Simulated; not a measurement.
# Au4Si4Yb, PBE: a self-consistent calculation at fixed positions

Program: an electronic-structure code (development build), plane waves with its own PAW datasets. The cell is a crystal's, with a point defect. It was generated, and needn't be a real material.

## Input

Lengths are in Å, energies in eV and positions fractional. Keys for the starting density, mixing and convergence are left out.

```yaml
crystal:
  lattice:
    - [-2.043279, 2.288268, 5.044994]
    - [4.172237, -0.055512, 0.059647]
    - [1.932256, 6.273724, -4.842189]
  atoms:
    - { symbol: Au, position: [0.130933, 0.204368, 0.603377] }
    - { symbol: Au, position: [0.617832, 0.234429, 0.112589] }
    - { symbol: Au, position: [0.40479, 0.774355, 0.889994] }
    - { symbol: Au, position: [0.893913, 0.763933, 0.379856] }
    - { symbol: Si, position: [0.050467, 0.370584, 0.321237] }
    - { symbol: Si, position: [0.575015, 0.391233, 0.813634] }
    - { symbol: Si, position: [0.458351, 0.633226, 0.197196] }
    - { symbol: Si, position: [0.932053, 0.582323, 0.692016] }
    - { symbol: Yb, position: [0.523192, 0.070519, 0.479794] }
kpoints:
  mp_grid: { grid: [4, 5, 3], shift: [0.5, 0.5, 0.5] }
magnetization:
  spin_polarized: false
scf:
  occupations: { method: fermi_dirac }
  lower_state_search: "off"
hamiltonian:
  pseudopotentials: { kind: paw }
  xc: pbe
basis:
  ecutwfc: 420
```

## Result

- Free energy: -68935.5181 eV per cell, -7659.5020 eV per atom (its zero depends on the PAW datasets)
- Energy extrapolated to zero smearing: -68935.4331 eV per cell
- Valence electrons: 116
- k-points at the start of the run: 30
- Spin: not polarised

Electrons near each atom are the smooth valence density's integral over a sphere (radii in Å: Au 1.40, Si 1.40, Yb 1.40). The spheres may overlap, only waves up to 11 Å⁻¹ are summed, and the values aren't ionic charges.

| Atom | Electrons |
|---|---|
| Au 1 | 18.22 |
| Au 2 | 18.20 |
| Au 3 | 18.10 |
| Au 4 | 18.29 |
| Si 5 | 3.95 |
| Si 6 | 3.70 |
| Si 7 | 3.69 |
| Si 8 | 3.46 |
| Yb 9 | 22.06 |

Long-wave Fourier components of the smooth valence density, as its integral over the cell times exp(-iG·r), in electrons:

| h k l | d, Å | Re | Im |
|---|---|---|---|
| 0 0 1 | 7.735 | -22.2 | -4.42 |
| 1 0 0 | 5.397 | -22.1 | 3.76 |
| 1 0 -1 | 5.018 | -43.0 | 0.56 |
| 1 0 1 | 4.004 | 4.41 | 0.51 |
| 0 1 0 | 3.891 | 20.1 | -7.87 |
| 0 0 2 | 3.867 | 22.3 | 5.52 |
| 1 -1 -1 | 3.811 | 4.93 | 4.81 |
| 1 -1 0 | 3.720 | -15.6 | -8.31 |
| 0 1 1 | 3.678 | -18.3 | 8.04 |
| 1 0 -2 | 3.569 | -15.5 | 3.74 |
| 0 1 -1 | 3.305 | -15.6 | 8.71 |
| 1 -1 -2 | 3.181 | -13.5 | 1.88 |
| 1 -1 1 | 3.027 | -27.4 | 10.5 |
| 0 1 2 | 2.946 | -23.2 | -6.71 |

This state isn't known to be the ground state.
